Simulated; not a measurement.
# Te3CsGe, a composed functional: a self-consistent calculation at fixed positions

Program: an electronic-structure code (development build), plane waves with its own PAW datasets. The cell is a known structure type with other elements put in, at an estimated volume. It was generated, and needn't be a real material.

## Input

Lengths are in Å, energies in eV and positions fractional. Keys for the starting density, mixing and convergence are left out.

```yaml
crystal:
  lattice:
    - [3.903245, 2.253536, 3.303156]
    - [-3.903245, 2.253536, 3.303156]
    - [0.0, -4.507081, 3.303156]
  atoms:
    - { symbol: Te, position: [0.50693, 0.99874, 0.50693] }
    - { symbol: Te, position: [0.50693, 0.50693, 0.99874] }
    - { symbol: Te, position: [0.99874, 0.50693, 0.50693] }
    - { symbol: Cs, position: [0.01, 0.01, 0.01] }
    - { symbol: Ge, position: [0.53943, 0.53943, 0.53943] }
kpoints:
  mp_grid: { grid: [3, 3, 3], shift: [0.0, 0.0, 0.0] }
magnetization:
  spin_polarized: false
scf:
  occupations: { method: tetrahedron }
  lower_state_search: "off"
hamiltonian:
  pseudopotentials: { kind: paw }
  xc:
    exchange: { pbe: { weight: 1.0, kappa: 1.194, mu: 0.2068 } }
    correlation: { pbe: { weight: 1.0, beta: 0.0834 } }
basis:
  ecutwfc: 420
```

## Result

- Free energy: -30849.0085 eV per cell, -6169.8017 eV per atom (its zero depends on the PAW datasets)
- Valence electrons: 71
- k-points at the start of the run: 6
- Spin: not polarised

Electrons near each atom are the smooth valence density's integral over a sphere (radii in Å: Te 1.40, Cs 1.40, Ge 1.40). The spheres may overlap, only waves up to 11 Å⁻¹ are summed, and the values aren't ionic charges.

| Atom | Electrons |
|---|---|
| Te 1 | 14.05 |
| Te 2 | 14.05 |
| Te 3 | 14.05 |
| Cs 4 | 6.70 |
| Ge 5 | 12.96 |

Long-wave Fourier components of the smooth valence density, as its integral over the cell times exp(-iG·r), in electrons:

| h k l | d, Å | Re | Im |
|---|---|---|---|
| 0 1 0 | 5.585 | -19.0 | 3.90 |
| 1 0 0 | 5.585 | -19.0 | 3.90 |
| 0 0 1 | 5.585 | -19.0 | 3.90 |
| 0 1 1 | 3.996 | 2.73 | -6.01 |
| 1 0 1 | 3.996 | 2.73 | -6.01 |
| 1 1 0 | 3.996 | 2.73 | -6.01 |
| 0 1 -1 | 3.903 | 4.07 | 0.00 |
| 1 0 -1 | 3.903 | 4.07 | 0.00 |
| 1 -1 0 | 3.903 | 4.07 | 0.00 |
| 1 1 1 | 3.303 | 26.3 | 3.79 |
| 1 1 -1 | 3.199 | 23.2 | 1.46 |
| 1 -1 1 | 3.199 | 23.2 | 1.46 |
| 1 -1 -1 | 3.199 | 23.2 | -1.46 |
| 0 2 0 | 2.792 | 36.8 | -6.08 |

This state isn't known to be the ground state.
